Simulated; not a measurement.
# C2Mn2, r2SCAN: a self-consistent calculation at fixed positions

Program: an electronic-structure code (development build), plane waves with its own PAW datasets. The cell is a known structure type with other elements put in, then strained and with its atoms displaced. It was generated, and needn't be a real material.

## Input

Lengths are in Å, energies in eV and positions fractional. Keys for the starting density, mixing and convergence are left out.

```yaml
crystal:
  lattice:
    - [-1.868312, 2.531961, 2.833001]
    - [3.731376, -0.003231, -0.000655]
    - [1.864038, 2.491787, -2.800158]
  atoms:
    - { symbol: C, position: [0.122855, 0.000874, 0.135776] }
    - { symbol: C, position: [0.871113, 0.993669, 0.892125] }
    - { symbol: Mn, position: [0.746643, 0.228038, 0.273994] }
    - { symbol: Mn, position: [0.267427, 0.770584, 0.724841] }
kpoints:
  mp_grid: { grid: [5, 6, 5], shift: [0.5, 0.5, 0.0] }
magnetization:
  spin_polarized: false
scf:
  occupations: { method: fermi_dirac }
  lower_state_search: "off"
hamiltonian:
  pseudopotentials: { kind: paw }
  xc: r2scan
basis:
  ecutwfc: 500
```

## Result

- Free energy: -8304.2121 eV per cell, -2076.0530 eV per atom (its zero depends on the PAW datasets)
- Energy extrapolated to zero smearing: -8304.0707 eV per cell
- Valence electrons: 38
- k-points at the start of the run: 75
- Spin: not polarised

Electrons near each atom are the smooth valence density's integral over a sphere (radii in Å: C 1.06, Mn 1.40). The spheres may overlap, only waves up to 11 Å⁻¹ are summed, and the values aren't ionic charges.

| Atom | Electrons |
|---|---|
| C 1 | 4.28 |
| C 2 | 4.27 |
| Mn 3 | 14.18 |
| Mn 4 | 14.17 |

Long-wave Fourier components of the smooth valence density, as its integral over the cell times exp(-iG·r), in electrons:

| h k l | d, Å | Re | Im |
|---|---|---|---|
| 1 0 0 | 3.773 | 2.36 | 0.15 |
| 0 0 1 | 3.725 | 0.33 | -0.37 |
| 1 -1 -1 | 3.111 | 6.67 | 0.33 |
| 0 1 0 | 3.110 | 7.70 | 0.09 |
| 1 -1 0 | 2.998 | -17.3 | 1.02 |
| 0 1 1 | 2.993 | -17.5 | -0.41 |
| 1 0 -1 | 2.816 | -15.1 | 1.43 |
| 1 0 1 | 2.512 | 18.2 | -0.73 |
| 2 -1 -1 | 2.061 | 17.0 | -1.29 |
| 1 1 0 | 2.059 | 16.9 | -0.55 |
| 0 1 -1 | 2.044 | 16.6 | 0.20 |
| 1 -1 -2 | 2.043 | 16.7 | -0.51 |
| 2 -1 0 | 1.963 | 0.05 | 0.00 |
| 1 1 1 | 1.960 | 0.70 | -0.02 |

This state isn't known to be the ground state.
